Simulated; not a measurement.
# BrPtC7H4, a composed functional: a self-consistent calculation at fixed positions

Program: an electronic-structure code (development build), plane waves with its own PAW datasets. The cell is disordered. It was generated, and needn't be a real material.

## Input

Lengths are in Å, energies in eV and positions fractional. Keys for the starting density, mixing and convergence are left out.

```yaml
crystal:
  lattice:
    - [6.66804, -0.003997, 0.547449]
    - [0.25537, 5.098468, 0.467172]
    - [-0.123608, -0.484455, 5.350048]
  atoms:
    - { symbol: Br, position: [0.713495, 0.815102, 0.431871] }
    - { symbol: Pt, position: [0.157578, 0.63071, 0.62237] }
    - { symbol: C, position: [0.511309, 0.386624, 0.280779] }
    - { symbol: C, position: [0.365751, 0.114065, 0.602834] }
    - { symbol: C, position: [0.851627, 0.517382, 0.013272] }
    - { symbol: H, position: [0.188743, 0.337006, 0.044769] }
    - { symbol: H, position: [0.821593, 0.366063, 0.644601] }
    - { symbol: C, position: [0.385233, 0.969478, 0.156836] }
    - { symbol: C, position: [0.033387, 0.141219, 0.425047] }
    - { symbol: H, position: [0.486383, 0.804068, 0.799482] }
    - { symbol: H, position: [0.3949, 0.558248, 0.972532] }
    - { symbol: C, position: [0.967526, 0.977428, 0.015327] }
    - { symbol: C, position: [0.644849, 0.134288, 0.870361] }
kpoints:
  mp_grid: { grid: [3, 4, 4], shift: [0.5, 0.0, 0.0] }
magnetization:
  spin_polarized: false
scf:
  occupations: { method: fermi_dirac }
  lower_state_search: "off"
hamiltonian:
  pseudopotentials: { kind: paw }
  xc:
    exchange: { pbe: { weight: 1.0, kappa: 0.727, mu: 0.1465 } }
    correlation: lda
basis:
  ecutwfc: 420
```

## Result

- Free energy: -17062.6928 eV per cell, -1312.5148 eV per atom (its zero depends on the PAW datasets)
- Energy extrapolated to zero smearing: -17062.5561 eV per cell
- Valence electrons: 57
- k-points at the start of the run: 26
- Spin: not polarised

Electrons near each atom are the smooth valence density's integral over a sphere (radii in Å: Br 1.40, Pt 1.40, C 1.06, H 0.66). The spheres may overlap, only waves up to 11 Å⁻¹ are summed, and the values aren't ionic charges.

| Atom | Electrons |
|---|---|
| Br 1 | 5.83 |
| Pt 2 | 16.41 |
| C 3 | 2.93 |
| C 4 | 2.96 |
| C 5 | 2.90 |
| H 6 | 0.42 |
| H 7 | 0.44 |
| C 8 | 2.93 |
| C 9 | 2.93 |
| H 10 | 0.45 |
| H 11 | 0.45 |
| C 12 | 2.91 |
| C 13 | 2.95 |

Long-wave Fourier components of the smooth valence density, as its integral over the cell times exp(-iG·r), in electrons:

| h k l | d, Å | Re | Im |
|---|---|---|---|
| 1 0 0 | 6.668 | 4.98 | -7.58 |
| 0 0 1 | 5.364 | -9.84 | 6.08 |
| 0 1 0 | 5.118 | -2.35 | 7.63 |
| 1 0 1 | 4.305 | 3.89 | 14.0 |
| 1 1 0 | 4.176 | -0.57 | 11.2 |
| 1 0 -1 | 4.065 | -10.7 | 2.89 |
| 1 -1 0 | 3.953 | -9.66 | -0.09 |
| 0 1 -1 | 3.709 | 9.24 | -1.22 |
| 0 1 1 | 3.697 | -0.90 | -11.9 |
| 1 1 1 | 3.351 | -8.03 | -5.56 |
| 2 0 0 | 3.334 | -2.30 | -7.20 |
| 1 1 -1 | 3.242 | 10.6 | -7.88 |
| 1 -1 1 | 3.241 | 1.64 | -15.6 |
| 1 -1 -1 | 3.127 | 4.96 | 8.75 |

This state isn't known to be the ground state.
